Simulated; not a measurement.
# S2Au4, PBE: a self-consistent calculation at fixed positions

Program: an electronic-structure code (development build), plane waves with its own PAW datasets. The cell matches entry 1510461 of the Crystallography Open Database, at 1.007 times its volume per atom.

## Input

Lengths are in Å, energies in eV and positions fractional. Keys for the starting density, mixing and convergence are left out.

```yaml
crystal:
  lattice:
    - [5.031953, 0.0, 0.0]
    - [0.0, 5.031953, 0.0]
    - [0.0, 0.0, 5.031953]
  atoms:
    - { symbol: S, position: [0.0, 0.0, 0.0] }
    - { symbol: S, position: [0.5, 0.5, 0.5] }
    - { symbol: Au, position: [0.25, 0.25, 0.25] }
    - { symbol: Au, position: [0.25, 0.75, 0.75] }
    - { symbol: Au, position: [0.75, 0.75, 0.25] }
    - { symbol: Au, position: [0.75, 0.25, 0.75] }
kpoints:
  mp_grid: { grid: [4, 4, 4], shift: [0.0, 0.0, 0.0] }
magnetization:
  spin_polarized: false
scf:
  occupations: { method: fermi_dirac }
  lower_state_search: "off"
hamiltonian:
  pseudopotentials: { kind: paw }
  xc: pbe
basis:
  ecutwfc: 420
```

## Result

- Free energy: -54400.8402 eV per cell, -9066.8067 eV per atom (its zero depends on the PAW datasets)
- Energy extrapolated to zero smearing: -54400.8401 eV per cell
- Valence electrons: 88
- k-points at the start of the run: 10
- Spin: not polarised

Electrons near each atom are the smooth valence density's integral over a sphere (radii in Å: S 1.32, Au 1.40). The spheres may overlap, only waves up to 11 Å⁻¹ are summed, and the values aren't ionic charges.

| Atom | Electrons |
|---|---|
| S 1 | 6.27 |
| S 2 | 6.27 |
| Au 3 | 18.14 |
| Au 4 | 18.14 |
| Au 5 | 18.14 |
| Au 6 | 18.14 |

Long-wave Fourier components of the smooth valence density, as its integral over the cell times exp(-iG·r), in electrons:

| h k l | d, Å | Re | Im |
|---|---|---|---|
| 0 1 1 | 3.558 | 6.46 | 0.00 |
| 0 1 -1 | 3.558 | 6.46 | 0.00 |
| 1 0 1 | 3.558 | 6.46 | 0.00 |
| 1 0 -1 | 3.558 | 6.46 | 0.00 |
| 1 1 0 | 3.558 | 6.46 | 0.00 |
| 1 -1 0 | 3.558 | 6.46 | 0.00 |
| 1 1 1 | 2.905 | 0.00 | 45.5 |
| 1 1 -1 | 2.905 | 0.00 | -45.5 |
| 1 -1 1 | 2.905 | 0.00 | -45.5 |
| 1 -1 -1 | 2.905 | 0.00 | 45.5 |
| 0 0 2 | 2.516 | -35.5 | 0.00 |
| 0 2 0 | 2.516 | -35.5 | 0.00 |
| 2 0 0 | 2.516 | -35.5 | 0.00 |
| 1 1 2 | 2.054 | 1.90 | 0.00 |

This state isn't known to be the ground state.
